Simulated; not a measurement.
# Ba2I2H2, PBE: a self-consistent calculation at fixed positions

Program: an electronic-structure code (development build), plane waves with its own PAW datasets. The cell is a crystal's, with a point defect. It was generated, and needn't be a real material. It carries a charge of +2 e.

## Input

Lengths are in Å, energies in eV and positions fractional. Keys for the starting density, mixing and convergence are left out.

```yaml
crystal:
  lattice:
    - [4.822351, 0.005652, 0.023002]
    - [0.005652, 4.933765, -0.016288]
    - [0.037481, -0.02654, 7.951211]
  atoms:
    - { symbol: Ba, position: [0.988596, 0.535874, 0.197807] }
    - { symbol: Ba, position: [0.523084, 0.990686, 0.801042] }
    - { symbol: I, position: [0.012901, 0.013449, 0.986789] }
    - { symbol: H, position: [0.533326, 0.497335, 0.000151] }
    - { symbol: H, position: [0.968929, 0.497402, 0.682439] }
    - { symbol: I, position: [0.496039, 0.033152, 0.323067] }
kpoints:
  mp_grid: { grid: [4, 4, 3], shift: [0.0, 0.5, 0.5] }
magnetization:
  spin_polarized: false
scf:
  occupations: { method: fermi_dirac }
  lower_state_search: "off"
hamiltonian:
  pseudopotentials: { kind: paw }
  xc: pbe
total_charge: 2
basis:
  ecutwfc: 420
```

## Result

- Free energy: -26969.9999 eV per cell, -4495.0000 eV per atom (its zero depends on the PAW datasets)
- Energy extrapolated to zero smearing: -26969.8702 eV per cell
- Valence electrons: 54
- k-points at the start of the run: 24
- Spin: not polarised

Electrons near each atom are the smooth valence density's integral over a sphere (radii in Å: Ba 1.40, I 1.40, H 0.66). The spheres may overlap, only waves up to 11 Å⁻¹ are summed, and the values aren't ionic charges.

| Atom | Electrons |
|---|---|
| Ba 1 | 7.34 |
| Ba 2 | 7.38 |
| I 3 | 15.27 |
| H 4 | 0.52 |
| H 5 | 0.42 |
| I 6 | 14.93 |

Long-wave Fourier components of the smooth valence density, as the integral over the cell of the density times exp(-iG·r), in electrons:

| h k l | d, Å | Re | Im |
|---|---|---|---|
| 0 0 1 | 7.951 | 14.5 | -11.9 |
| 0 1 0 | 4.934 | 25.5 | -2.25 |
| 1 0 0 | 4.822 | -0.03 | 0.26 |
| 0 1 -1 | 4.205 | 8.02 | 1.19 |
| 0 1 1 | 4.180 | 5.19 | -0.02 |
| 1 0 1 | 4.141 | 16.4 | 2.62 |
| 1 0 -1 | 4.106 | 17.7 | -3.38 |
| 0 0 2 | 3.975 | -3.07 | 11.3 |
| 1 1 0 | 3.453 | -8.31 | 0.91 |
| 1 -1 0 | 3.445 | -7.81 | -3.24 |
| 1 -1 1 | 3.174 | 9.88 | 10.3 |
| 1 1 1 | 3.169 | 15.8 | 7.17 |
| 1 1 -1 | 3.164 | 11.3 | -11.9 |
| 1 -1 -1 | 3.147 | 17.5 | -8.50 |

This state isn't known to be the ground state.
